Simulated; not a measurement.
# Ba2O6ZnSb, r2SCAN: a self-consistent calculation at fixed positions

Program: an electronic-structure code (development build), plane waves with its own PAW datasets. The cell is a known structure type with other elements put in, at an estimated volume. It was generated, and needn't be a real material.

## Input

Lengths are in Å, energies in eV and positions fractional. Keys for the starting density, mixing and convergence are left out.

```yaml
crystal:
  lattice:
    - [0.0, 4.099195, 4.099195]
    - [4.099195, 0.0, 4.099195]
    - [4.099195, 4.099195, 0.0]
  atoms:
    - { symbol: Ba, position: [0.25, 0.25, 0.25] }
    - { symbol: Ba, position: [0.75, 0.75, 0.75] }
    - { symbol: O, position: [0.765, 0.235, 0.235] }
    - { symbol: O, position: [0.235, 0.765, 0.235] }
    - { symbol: O, position: [0.235, 0.765, 0.765] }
    - { symbol: O, position: [0.765, 0.235, 0.765] }
    - { symbol: O, position: [0.235, 0.235, 0.765] }
    - { symbol: O, position: [0.765, 0.765, 0.235] }
    - { symbol: Zn, position: [0.5, 0.5, 0.5] }
    - { symbol: Sb, position: [0.0, 0.0, 0.0] }
kpoints:
  mp_grid: { grid: [4, 4, 4], shift: [0.0, 0.0, 0.0] }
magnetization:
  spin_polarized: false
scf:
  occupations: { method: fermi_dirac }
  lower_state_search: "off"
hamiltonian:
  pseudopotentials: { kind: paw }
  xc: r2scan
basis:
  ecutwfc: 500
```

## Result

- Free energy: -25170.9501 eV per cell, -2517.0950 eV per atom (its zero depends on the PAW datasets)
- Energy extrapolated to zero smearing: -25170.8425 eV per cell
- Valence electrons: 83
- k-points at the start of the run: 8
- Spin: not polarised

Electrons near each atom are the smooth valence density's integral over a sphere (radii in Å: Ba 1.40, O 0.95, Zn 1.40, Sb 1.40). The spheres may overlap, only waves up to 11 Å⁻¹ are summed, and the values aren't ionic charges.

| Atom | Electrons |
|---|---|
| Ba 1 | 7.37 |
| Ba 2 | 7.37 |
| O 3 | 5.74 |
| O 4 | 5.74 |
| O 5 | 5.74 |
| O 6 | 5.74 |
| O 7 | 5.74 |
| O 8 | 5.74 |
| Zn 9 | 11.20 |
| Sb 10 | 14.47 |

Long-wave Fourier components of the smooth valence density, as its integral over the cell times exp(-iG·r), in electrons:

| h k l | d, Å | Re | Im |
|---|---|---|---|
| 0 0 1 | 4.733 | 4.51 | 0.00 |
| 0 1 0 | 4.733 | 4.51 | 0.00 |
| 1 0 0 | 4.733 | 4.51 | 0.00 |
| 1 1 1 | 4.733 | 4.51 | 0.00 |
| 0 1 1 | 4.099 | 20.2 | 0.00 |
| 1 0 1 | 4.099 | 20.2 | 0.00 |
| 1 1 0 | 4.099 | 20.2 | 0.00 |
| 0 1 -1 | 2.899 | 14.5 | 0.00 |
| 1 0 -1 | 2.899 | 14.5 | 0.00 |
| 1 1 2 | 2.899 | 14.5 | 0.00 |
| 1 2 1 | 2.899 | 14.5 | 0.00 |
| 1 -1 0 | 2.899 | 14.5 | 0.00 |
| 2 1 1 | 2.899 | 14.5 | 0.00 |
| 0 1 2 | 2.472 | -0.83 | 0.00 |

This state isn't known to be the ground state.
